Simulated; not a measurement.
# Hg2I4YRu2Ge2, a composed functional: a self-consistent calculation at fixed positions

Program: an electronic-structure code (development build), plane waves with its own PAW datasets. The cell is a stack of two films. It was generated, and needn't be a real material.

## Input

Lengths are in Å, energies in eV and positions fractional. Keys for the starting density, mixing and convergence are left out.

```yaml
crystal:
  lattice:
    - [4.075055, -0.006642, 0.02809]
    - [-0.006642, 4.349309, 0.044051]
    - [0.117482, 0.184239, 18.118094]
  atoms:
    - { symbol: Hg, position: [0.411953, 0.685486, 0.185891] }
    - { symbol: Hg, position: [0.922737, 0.153356, 0.514687] }
    - { symbol: I, position: [0.416225, 0.213358, 0.284063] }
    - { symbol: I, position: [0.433833, 0.211912, 0.626565] }
    - { symbol: I, position: [0.916259, 0.642752, 0.430128] }
    - { symbol: I, position: [0.900072, 0.714222, 0.083327] }
    - { symbol: "Y", position: [0.392081, 0.908253, 0.836174] }
    - { symbol: Ru, position: [0.464284, 0.425663, 0.961993] }
    - { symbol: Ru, position: [0.988079, 0.86419, 0.954414] }
    - { symbol: Ge, position: [0.923595, 0.376233, 0.910047] }
    - { symbol: Ge, position: [0.88209, 0.502635, 0.765057] }
kpoints:
  mp_grid: { grid: [5, 4, 1], shift: [0.5, 0.5, 0.0] }
magnetization:
  spin_polarized: false
scf:
  occupations: { method: fermi_dirac }
  lower_state_search: "off"
hamiltonian:
  pseudopotentials: { kind: paw }
  xc: { exchange: { b88: 0.14, rpw86: 0.86 }, correlation: pbe }
basis:
  ecutwfc: 420
```

## Result

- Free energy: -82386.7827 eV per cell, -7489.7075 eV per atom (its zero depends on the PAW datasets)
- Energy extrapolated to zero smearing: -82386.6668 eV per cell
- Valence electrons: 179
- k-points at the start of the run: 10
- Spin: not polarised

Electrons near each atom are the smooth valence density's integral over a sphere (radii in Å: Hg 1.40, I 1.40, Y 1.40, Ru 1.40, Ge 1.40). The spheres may overlap, only waves up to 11 Å⁻¹ are summed, and the values aren't ionic charges.

| Atom | Electrons |
|---|---|
| Hg 1 | 18.64 |
| Hg 2 | 18.64 |
| I 3 | 15.09 |
| I 4 | 15.05 |
| I 5 | 15.14 |
| I 6 | 15.24 |
| Y 7 | 8.90 |
| Ru 8 | 15.37 |
| Ru 9 | 15.49 |
| Ge 10 | 14.04 |
| Ge 11 | 12.70 |

Long-wave Fourier components of the smooth valence density, as its integral over the cell times exp(-iG·r), in electrons:

| h k l | d, Å | Re | Im |
|---|---|---|---|
| 0 0 1 | 18.114 | 21.1 | 2.37 |
| 0 0 2 | 9.057 | 22.8 | 10.6 |
| 0 0 3 | 6.038 | -11.6 | 24.8 |
| 0 0 4 | 4.529 | 12.2 | 22.7 |
| 0 1 0 | 4.349 | -18.6 | -0.98 |
| 0 1 1 | 4.248 | 3.91 | 29.8 |
| 0 1 -1 | 4.209 | -37.4 | 30.2 |
| 1 0 0 | 4.075 | 12.1 | 7.90 |
| 1 0 1 | 3.987 | -12.9 | 11.8 |
| 1 0 -1 | 3.964 | 7.68 | -18.7 |
| 0 1 2 | 3.952 | 10.5 | -8.23 |
| 0 1 -2 | 3.889 | 0.67 | 6.66 |
| 1 0 2 | 3.735 | 33.6 | 39.5 |
| 1 0 -2 | 3.697 | 46.7 | 0.51 |

This state isn't known to be the ground state.
